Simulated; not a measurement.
# Cs2Cl6Re, a composed functional: a self-consistent calculation at fixed positions

Program: an electronic-structure code (development build), plane waves with its own PAW datasets. The cell is a slab in vacuum. It was generated, and needn't be a real material.

## Input

Lengths are in Å, energies in eV and positions fractional. Keys for the starting density, mixing and convergence are left out.

```yaml
crystal:
  lattice:
    - [7.667973, 0.0, 0.0]
    - [3.887237, 6.320454, 0.0]
    - [0.0, 0.0, 16.778517]
  atoms:
    - { symbol: Cs, position: [0.38448, 0.366251, 0.129652] }
    - { symbol: Cs, position: [0.038395, 0.045172, 0.303951] }
    - { symbol: Cl, position: [0.356944, 0.888958, 0.114576] }
    - { symbol: Cl, position: [0.506925, 0.531727, 0.314157] }
    - { symbol: Cl, position: [0.058663, 0.54635, 0.299654] }
    - { symbol: Cl, position: [0.881136, 0.909344, 0.113488] }
    - { symbol: Cl, position: [0.876712, 0.354655, 0.128878] }
    - { symbol: Cl, position: [0.557137, 0.070808, 0.309281] }
    - { symbol: Re, position: [0.040531, 0.051061, 0.036248] }
kpoints:
  mp_grid: { grid: [3, 3, 1], shift: [0.0, 0.0, 0.0] }
magnetization:
  spin_polarized: false
scf:
  occupations: { method: fermi_dirac }
  lower_state_search: "off"
hamiltonian:
  pseudopotentials: { kind: paw }
  xc: { exchange: { rpbe: 0.48, b88: 0.52 }, correlation: pbe }
basis:
  ecutwfc: 420
```

## Result

- Free energy: -28771.5940 eV per cell, -3196.8438 eV per atom (its zero depends on the PAW datasets)
- Energy extrapolated to zero smearing: -28771.3161 eV per cell
- Valence electrons: 75
- k-points at the start of the run: 5
- Spin: not polarised

Electrons near each atom are the smooth valence density's integral over a sphere (radii in Å: Cs 1.40, Cl 1.28, Re 1.40). The spheres may overlap, only waves up to 11 Å⁻¹ are summed, and the values aren't ionic charges.

| Atom | Electrons |
|---|---|
| Cs 1 | 6.69 |
| Cs 2 | 6.69 |
| Cl 3 | 6.14 |
| Cl 4 | 6.02 |
| Cl 5 | 6.04 |
| Cl 6 | 6.18 |
| Cl 7 | 6.13 |
| Cl 8 | 6.02 |
| Re 9 | 13.25 |

Long-wave Fourier components of the smooth valence density, as its integral over the cell times exp(-iG·r), in electrons:

| h k l | d, Å | Re | Im |
|---|---|---|---|
| 0 0 1 | 16.779 | 24.8 | -51.1 |
| 0 0 2 | 8.389 | -7.37 | -15.1 |
| 1 1 0 | 6.580 | 15.8 | -3.10 |
| 1 0 0 | 6.532 | 12.7 | -5.42 |
| 0 1 0 | 6.321 | 13.6 | -8.10 |
| 1 1 1 | 6.126 | 12.8 | -13.8 |
| 1 1 -1 | 6.126 | 8.92 | -1.23 |
| 1 0 1 | 6.087 | 9.94 | -6.51 |
| 1 0 -1 | 6.087 | 15.2 | -0.02 |
| 0 1 1 | 5.915 | 8.76 | -7.66 |
| 0 1 -1 | 5.915 | 17.9 | -1.37 |
| 0 0 3 | 5.593 | 14.7 | -14.0 |
| 1 1 2 | 5.178 | 3.10 | -13.2 |
| 1 1 -2 | 5.178 | 12.4 | -3.59 |

This state isn't known to be the ground state.
